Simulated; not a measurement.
# CsP3Cd4CaB6, a composed functional: a self-consistent calculation at fixed positions

Program: an electronic-structure code (development build), plane waves with its own PAW datasets. The cell is a stack of two films. It was generated, and needn't be a real material.

## Input

Lengths are in Å, energies in eV and positions fractional. Keys for the starting density, mixing and convergence are left out.

```yaml
crystal:
  lattice:
    - [4.314285, 0.01213, -0.029492]
    - [0.01213, 4.336484, -0.01061]
    - [-0.114031, -0.041025, 16.680807]
  atoms:
    - { symbol: Cs, position: [0.02393, 0.865188, 0.297679] }
    - { symbol: P, position: [0.528396, 0.349449, 0.139053] }
    - { symbol: P, position: [0.535917, 0.368199, 0.449465] }
    - { symbol: P, position: [0.015071, 0.805407, 0.652409] }
    - { symbol: Cd, position: [0.041966, 0.388014, 0.050262] }
    - { symbol: Cd, position: [0.52224, 0.873241, 0.053463] }
    - { symbol: Cd, position: [0.026448, 0.34529, 0.539957] }
    - { symbol: Cd, position: [0.53338, 0.907176, 0.552398] }
    - { symbol: Ca, position: [0.873894, 0.270128, 0.88403] }
    - { symbol: B, position: [0.022993, 0.746674, 0.761956] }
    - { symbol: B, position: [0.642054, 0.765157, 0.781008] }
    - { symbol: B, position: [0.335658, 0.408488, 0.765718] }
    - { symbol: B, position: [0.324775, 0.088237, 0.791765] }
    - { symbol: B, position: [0.369899, 0.716991, 0.949734] }
    - { symbol: B, position: [0.40898, 0.757014, 0.853786] }
kpoints:
  mp_grid: { grid: [4, 4, 1], shift: [0.5, 0.0, 0.5] }
magnetization:
  spin_polarized: false
scf:
  occupations: { method: fermi_dirac }
  lower_state_search: "off"
hamiltonian:
  pseudopotentials: { kind: paw }
  xc: { exchange: r2scan, correlation: pbe }
basis:
  ecutwfc: 500
```

## Result

- Free energy: -43791.8529 eV per cell, -2919.4569 eV per atom (its zero depends on the PAW datasets)
- Energy extrapolated to zero smearing: -43791.7861 eV per cell
- Valence electrons: 132
- k-points at the start of the run: 8
- Spin: not polarised

Electrons near each atom are the smooth valence density's integral over a sphere (radii in Å: Cs 1.40, P 1.39, Cd 1.40, Ca 1.40, B 1.15). The spheres may overlap, only waves up to 11 Å⁻¹ are summed, and the values aren't ionic charges.

| Atom | Electrons |
|---|---|
| Cs 1 | 6.68 |
| P 2 | 4.47 |
| P 3 | 4.37 |
| P 4 | 4.59 |
| Cd 5 | 18.80 |
| Cd 6 | 19.09 |
| Cd 7 | 18.75 |
| Cd 8 | 18.72 |
| Ca 9 | 8.40 |
| B 10 | 3.16 |
| B 11 | 3.12 |
| B 12 | 3.01 |
| B 13 | 3.28 |
| B 14 | 2.93 |
| B 15 | 3.32 |

Long-wave Fourier components of the smooth valence density, as its integral over the cell times exp(-iG·r), in electrons:

| h k l | d, Å | Re | Im |
|---|---|---|---|
| 0 0 1 | 16.680 | 6.42 | 10.4 |
| 0 0 2 | 8.340 | 48.6 | -28.5 |
| 0 0 3 | 5.560 | -9.61 | -1.52 |
| 0 1 0 | 4.336 | 2.62 | -2.84 |
| 1 0 0 | 4.314 | 2.06 | -0.88 |
| 0 1 -1 | 4.202 | -6.55 | -0.01 |
| 0 1 1 | 4.192 | -6.18 | 2.85 |
| 1 0 -1 | 4.190 | -1.51 | -1.92 |
| 0 0 4 | 4.170 | 16.8 | -60.3 |
| 1 0 1 | 4.163 | -2.68 | -0.37 |
| 0 1 -2 | 3.855 | -5.77 | -7.40 |
| 1 0 -2 | 3.853 | -1.75 | -3.98 |
| 0 1 2 | 3.840 | 0.04 | -12.6 |
| 1 0 2 | 3.811 | -6.18 | 6.49 |

This state isn't known to be the ground state.
